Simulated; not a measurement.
# PbP, a composed functional: a self-consistent calculation at fixed positions

Program: an electronic-structure code (development build), plane waves with its own PAW datasets. The system is an isolated atom, molecule or cluster in a periodic box.

## Input

Lengths are in Å, energies in eV and positions fractional. Keys for the starting density, mixing and convergence are left out.

```yaml
crystal:
  lattice:
    - [12.185235, 0.0, 0.0]
    - [0.0, 12.185235, 0.0]
    - [0.0, 0.0, 12.185235]
  atoms:
    - { symbol: Pb, position: [0.5, 0.5, 0.40539923], spin: 1.0 }
    - { symbol: P, position: [0.5, 0.5, 0.59460077], spin: 0.0 }
kpoints:
  mp_grid: { grid: [1, 1, 1], shift: [0.0, 0.0, 0.0] }
magnetization:
  spin_polarized: true
scf:
  occupations: { method: gaussian, width: 0.1577 }
hamiltonian:
  pseudopotentials: { kind: paw }
  xc: { exchange: slater, correlation: pbe }
basis:
  ecutwfc: 420
```

## Result

- Free energy: -12210.1742 eV per cell, -6105.0871 eV per atom (its zero depends on the PAW datasets)
- Energy extrapolated to zero smearing: -12210.1144 eV per cell
- Valence electrons: 19
- k-points at the start of the run: 1
- Spin: collinear
- Total spin moment of the cell: about 1.0 μB

Electrons near each atom are the smooth valence density's integral over a sphere (radii in Å: Pb 1.40, P 1.39). The spheres may overlap, only waves up to 11 Å⁻¹ are summed, and the values aren't ionic charges. The spin moments are the program's own, from other spheres that don't overlap.

| Atom | Electrons | Spin moment, μB |
|---|---|---|
| Pb 1 | 12.09 | 0.04 |
| P 2 | 4.19 | 0.32 |

Long-wave Fourier components of the smooth valence density, as its integral over the cell times exp(-iG·r), in electrons:

| h k l | d, Å | Re | Im |
|---|---|---|---|
| 0 0 1 | 12.185 | -14.9 | -4.64 |
| 0 1 0 | 12.185 | -18.1 | 0.00 |
| 1 0 0 | 12.185 | -18.1 | 0.00 |
| 0 1 1 | 8.616 | 14.2 | 4.53 |
| 0 1 -1 | 8.616 | 14.2 | -4.53 |
| 1 0 1 | 8.616 | 14.2 | 4.53 |
| 1 0 -1 | 8.616 | 14.2 | -4.53 |
| 1 1 0 | 8.616 | 17.2 | 0.00 |
| 1 -1 0 | 8.616 | 17.2 | 0.00 |
| 1 1 1 | 7.035 | -13.5 | -4.43 |
| 1 1 -1 | 7.035 | -13.5 | 4.43 |
| 1 -1 1 | 7.035 | -13.5 | -4.43 |
| 1 -1 -1 | 7.035 | -13.5 | 4.43 |
| 0 0 2 | 6.093 | 5.85 | 7.00 |

This state isn't known to be the ground state.
